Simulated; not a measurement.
# SnS2, r2SCAN: a self-consistent calculation at fixed positions

Program: an electronic-structure code (development build), plane waves with its own PAW datasets. The cell matches entry 9009120 of the Crystallography Open Database, at 1.012 times its volume per atom.

## Input

Lengths are in Å, energies in eV and positions fractional. Keys for the starting density, mixing and convergence are left out.

```yaml
crystal:
  lattice:
    - [3.65385556, 0.0, 0.0]
    - [-1.82692778, 3.16433531, 0.0]
    - [0.0, 0.0, 5.89195505]
  atoms:
    - { symbol: Sn, position: [0.0, 0.0, 0.0] }
    - { symbol: S, position: [0.33333, 0.66667, 0.25] }
    - { symbol: S, position: [0.66667, 0.33333, 0.75] }
kpoints:
  mp_grid: { grid: [6, 6, 3], shift: [0.0, 0.0, 0.0] }
magnetization:
  spin_polarized: false
scf:
  occupations: { method: fermi_dirac }
  lower_state_search: "off"
hamiltonian:
  pseudopotentials: { kind: paw }
  xc: r2scan
basis:
  ecutwfc: 500
```

## Result

- Free energy: -7851.7179 eV per cell, -2617.2393 eV per atom (its zero depends on the PAW datasets)
- Energy extrapolated to zero smearing: -7851.7179 eV per cell
- Valence electrons: 26
- k-points at the start of the run: 17
- Spin: not polarised

Electrons near each atom are the smooth valence density's integral over a sphere (radii in Å: Sn 1.40, S 1.32). The spheres may overlap, only waves up to 11 Å⁻¹ are summed, and the values aren't ionic charges.

| Atom | Electrons |
|---|---|
| Sn 1 | 12.22 |
| S 2 | 5.33 |
| S 3 | 5.33 |

Long-wave Fourier components of the smooth valence density, as its integral over the cell times exp(-iG·r), in electrons:

| h k l | d, Å | Re | Im |
|---|---|---|---|
| 0 0 1 | 5.892 | 11.7 | 0.00 |
| 1 0 0 | 3.164 | 5.56 | 0.00 |
| 0 1 0 | 3.164 | 5.56 | 0.00 |
| 1 -1 0 | 3.164 | 5.56 | 0.00 |
| 0 0 2 | 2.946 | 2.98 | 0.00 |
| 1 0 1 | 2.788 | 3.55 | 0.00 |
| 1 0 -1 | 2.788 | 11.5 | 0.00 |
| 0 1 1 | 2.788 | 11.5 | 0.00 |
| 0 1 -1 | 2.788 | 3.55 | 0.00 |
| 1 -1 1 | 2.788 | 11.5 | 0.00 |
| 1 -1 -1 | 2.788 | 3.55 | 0.00 |
| 1 0 2 | 2.156 | 6.74 | 0.00 |
| 1 0 -2 | 2.156 | 7.02 | 0.00 |
| 0 1 2 | 2.156 | 7.02 | 0.00 |

This state isn't known to be the ground state.
